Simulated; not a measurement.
# Co2Dy2Si4, PBEsol: a self-consistent calculation at fixed positions

Program: an electronic-structure code (development build), plane waves with its own PAW datasets. The cell matches entry 1541018 of the Crystallography Open Database, at 1.045 times its volume per atom.

## Input

Lengths are in Å, energies in eV and positions fractional. Keys for the starting density, mixing and convergence are left out.

```yaml
crystal:
  lattice:
    - [4.046929, 0.0, 0.0]
    - [2.023465, -8.232376, 0.0]
    - [0.0, 0.0, -4.00025]
  atoms:
    - { symbol: Co, position: [0.66, 0.68, 0.25] }
    - { symbol: Co, position: [0.34, 0.32, 0.75] }
    - { symbol: Dy, position: [0.102, 0.796, 0.75] }
    - { symbol: Dy, position: [0.898, 0.204, 0.25] }
    - { symbol: Si, position: [0.473, 0.054, 0.75] }
    - { symbol: Si, position: [0.527, 0.946, 0.25] }
    - { symbol: Si, position: [0.252, 0.496, 0.25] }
    - { symbol: Si, position: [0.748, 0.504, 0.75] }
kpoints:
  mp_grid: { grid: [5, 3, 5], shift: [0.0, 0.0, 0.0] }
magnetization:
  spin_polarized: false
scf:
  occupations: { method: gaussian, width: 0.1417 }
  lower_state_search: "off"
hamiltonian:
  pseudopotentials: { kind: paw }
  xc: pbesol
basis:
  ecutwfc: 420
```

## Result

- Free energy: -33662.1061 eV per cell, -4207.7633 eV per atom (its zero depends on the PAW datasets)
- Energy extrapolated to zero smearing: -33661.7413 eV per cell
- Valence electrons: 90
- k-points at the start of the run: 24
- Spin: not polarised

Electrons near each atom are the smooth valence density's integral over a sphere (radii in Å: Co 1.39, Dy 1.40, Si 1.40). The spheres may overlap, only waves up to 11 Å⁻¹ are summed, and the values aren't ionic charges.

| Atom | Electrons |
|---|---|
| Co 1 | 16.94 |
| Co 2 | 16.94 |
| Dy 3 | 17.93 |
| Dy 4 | 17.93 |
| Si 5 | 3.96 |
| Si 6 | 3.96 |
| Si 7 | 3.36 |
| Si 8 | 3.36 |

Long-wave Fourier components of the smooth valence density, as its integral over the cell times exp(-iG·r), in electrons:

| h k l | d, Å | Re | Im |
|---|---|---|---|
| 0 1 0 | 8.232 | -3.61 | 0.00 |
| 0 2 0 | 4.116 | -36.8 | 0.00 |
| 1 0 0 | 3.930 | 4.80 | 0.00 |
| 1 1 0 | 3.930 | 4.80 | 0.00 |
| 0 1 1 | 3.598 | -1.33 | 0.00 |
| 0 1 -1 | 3.598 | 1.33 | 0.00 |
| 1 2 0 | 3.257 | 14.6 | 0.00 |
| 1 -1 0 | 3.257 | 14.6 | 0.00 |
| 0 2 1 | 2.869 | -31.1 | 0.00 |
| 0 2 -1 | 2.869 | 31.1 | 0.00 |
| 1 0 1 | 2.803 | 33.5 | 0.00 |
| 1 0 -1 | 2.803 | -33.5 | 0.00 |
| 1 1 1 | 2.803 | -33.5 | 0.00 |
| 1 1 -1 | 2.803 | 33.5 | 0.00 |

This state isn't known to be the ground state.
